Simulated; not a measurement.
# B2YCo3, PBE +U: a self-consistent calculation at fixed positions

Program: an electronic-structure code (development build), plane waves with its own PAW datasets. The cell is strained, with displaced atoms. It was generated, and needn't be a real material.

## Input

Lengths are in Å, energies in eV and positions fractional. Keys for the starting density, mixing and convergence are left out.

```yaml
crystal:
  lattice:
    - [5.109745, 0.03447, 0.040336]
    - [-2.525021, 4.313909, -0.011644]
    - [0.024347, 0.005941, 3.027976]
  atoms:
    - { symbol: B, position: [0.32176, 0.668641, 0.991676] }
    - { symbol: B, position: [0.693751, 0.314693, 0.046034] }
    - { symbol: "Y", position: [0.017586, 0.035028, 0.022398] }
    - { symbol: Co, position: [0.506418, 0.997522, 0.465596] }
    - { symbol: Co, position: [0.503185, 0.483091, 0.544621] }
    - { symbol: Co, position: [0.014153, 0.484538, 0.438433] }
kpoints:
  mp_grid: { grid: [4, 4, 6], shift: [0.5, 0.0, 0.0] }
magnetization:
  spin_polarized: false
scf:
  occupations: { method: gaussian, width: 0.0341 }
  lower_state_search: "off"
hamiltonian:
  pseudopotentials: { kind: paw }
  xc: pbe
  hubbard:
    projectors: all-electron-ortho-atomic
    sites: [{ species: Co, l: d, u_eff: 3.07 }]
basis:
  ecutwfc: 420
```

## Result

- Free energy: -19533.5734 eV per cell, -3255.5956 eV per atom (its zero depends on the PAW datasets)
- Energy extrapolated to zero smearing: -19533.5723 eV per cell
- Valence electrons: 68
- k-points at the start of the run: 48
- Spin: not polarised

Electrons near each atom are the smooth valence density's integral over a sphere (radii in Å: B 1.15, Y 1.40, Co 1.39). The spheres may overlap, only waves up to 11 Å⁻¹ are summed, and the values aren't ionic charges.

| Atom | Electrons |
|---|---|
| B 1 | 3.02 |
| B 2 | 3.19 |
| Y 3 | 9.12 |
| Co 4 | 17.49 |
| Co 5 | 17.16 |
| Co 6 | 17.61 |

Eigenvalues of the Hubbard occupation matrices (for one spin):

- Co 4 3d: 0.71 0.73 0.77 0.88 0.89
- Co 5 3d: 0.68 0.73 0.78 0.87 0.92
- Co 6 3d: 0.71 0.74 0.77 0.87 0.89

Long-wave Fourier components of the smooth valence density, as its integral over the cell times exp(-iG·r), in electrons:

| h k l | d, Å | Re | Im |
|---|---|---|---|
| 1 0 0 | 4.427 | -8.91 | -1.18 |
| 1 -1 0 | 4.375 | -9.79 | 2.80 |
| 0 1 0 | 4.331 | -9.06 | -4.50 |
| 0 0 1 | 3.028 | -28.4 | -5.19 |
| 2 -1 0 | 2.554 | -4.98 | 3.42 |
| 1 1 0 | 2.528 | -5.68 | -0.17 |
| 1 0 1 | 2.518 | 14.9 | -5.73 |
| 1 -1 1 | 2.503 | 14.6 | 8.91 |
| 1 -2 0 | 2.499 | -5.85 | 1.29 |
| 0 1 1 | 2.486 | 12.9 | -0.64 |
| 1 0 -1 | 2.481 | 14.9 | 5.32 |
| 0 1 -1 | 2.477 | 13.8 | 2.88 |
| 1 -1 -1 | 2.476 | 12.2 | -10.0 |
| 2 0 0 | 2.213 | 33.3 | -3.76 |

This state isn't known to be the ground state.
